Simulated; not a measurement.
# RbHgF3, PBE: a self-consistent calculation at fixed positions

Program: an electronic-structure code (development build), plane waves with its own PAW datasets. The cell is strained, with displaced atoms. It was generated, and needn't be a real material.

## Input

Lengths are in Å, energies in eV and positions fractional. Keys for the starting density, mixing and convergence are left out.

```yaml
crystal:
  lattice:
    - [4.523571, 0.051377, 0.045968]
    - [0.051377, 4.484247, 0.031305]
    - [0.045968, 0.031305, 4.487781]
  atoms:
    - { symbol: Rb, position: [0.004582, 0.025678, 0.977287] }
    - { symbol: Hg, position: [0.496576, 0.51453, 0.483519] }
    - { symbol: F, position: [0.983157, 0.509832, 0.446093] }
    - { symbol: F, position: [0.512769, 0.004956, 0.522621] }
    - { symbol: F, position: [0.499368, 0.518206, 0.019279] }
kpoints:
  mp_grid: { grid: [4, 4, 4], shift: [0.0, 0.5, 0.5] }
magnetization:
  spin_polarized: false
scf:
  occupations: { method: fermi_dirac }
  lower_state_search: "off"
hamiltonian:
  pseudopotentials: { kind: paw }
  xc: pbe
basis:
  ecutwfc: 420
```

## Result

- Free energy: -19507.0737 eV per cell, -3901.4147 eV per atom (its zero depends on the PAW datasets)
- Energy extrapolated to zero smearing: -19507.0736 eV per cell
- Valence electrons: 50
- k-points at the start of the run: 32
- Spin: not polarised

Electrons near each atom are the smooth valence density's integral over a sphere (radii in Å: Rb 1.40, Hg 1.40, F 0.96). The spheres may overlap, only waves up to 11 Å⁻¹ are summed, and the values aren't ionic charges.

| Atom | Electrons |
|---|---|
| Rb 1 | 7.44 |
| Hg 2 | 18.53 |
| F 3 | 6.67 |
| F 4 | 6.67 |
| F 5 | 6.69 |

Long-wave Fourier components of the smooth valence density, as the integral over the cell of the density times exp(-iG·r), in electrons:

| h k l | d, Å | Re | Im |
|---|---|---|---|
| 1 0 0 | 4.522 | -16.1 | 0.64 |
| 0 0 1 | 4.487 | -15.7 | -2.74 |
| 0 1 0 | 4.483 | -16.1 | 1.38 |
| 1 1 0 | 3.220 | 11.9 | -2.01 |
| 1 0 1 | 3.218 | 12.3 | -0.91 |
| 0 1 1 | 3.193 | 11.9 | 3.94 |
| 1 0 -1 | 3.153 | 11.8 | -0.83 |
| 0 1 -1 | 3.150 | 10.9 | -6.69 |
| 1 -1 0 | 3.148 | 11.6 | 2.05 |
| 1 1 1 | 2.647 | 6.94 | -1.09 |
| 1 1 -1 | 2.587 | 7.22 | -0.49 |
| 1 -1 1 | 2.583 | 6.87 | 0.04 |
| 1 -1 -1 | 2.572 | 7.20 | 0.64 |
| 2 0 0 | 2.261 | 25.3 | 0.54 |

This state isn't known to be the ground state.
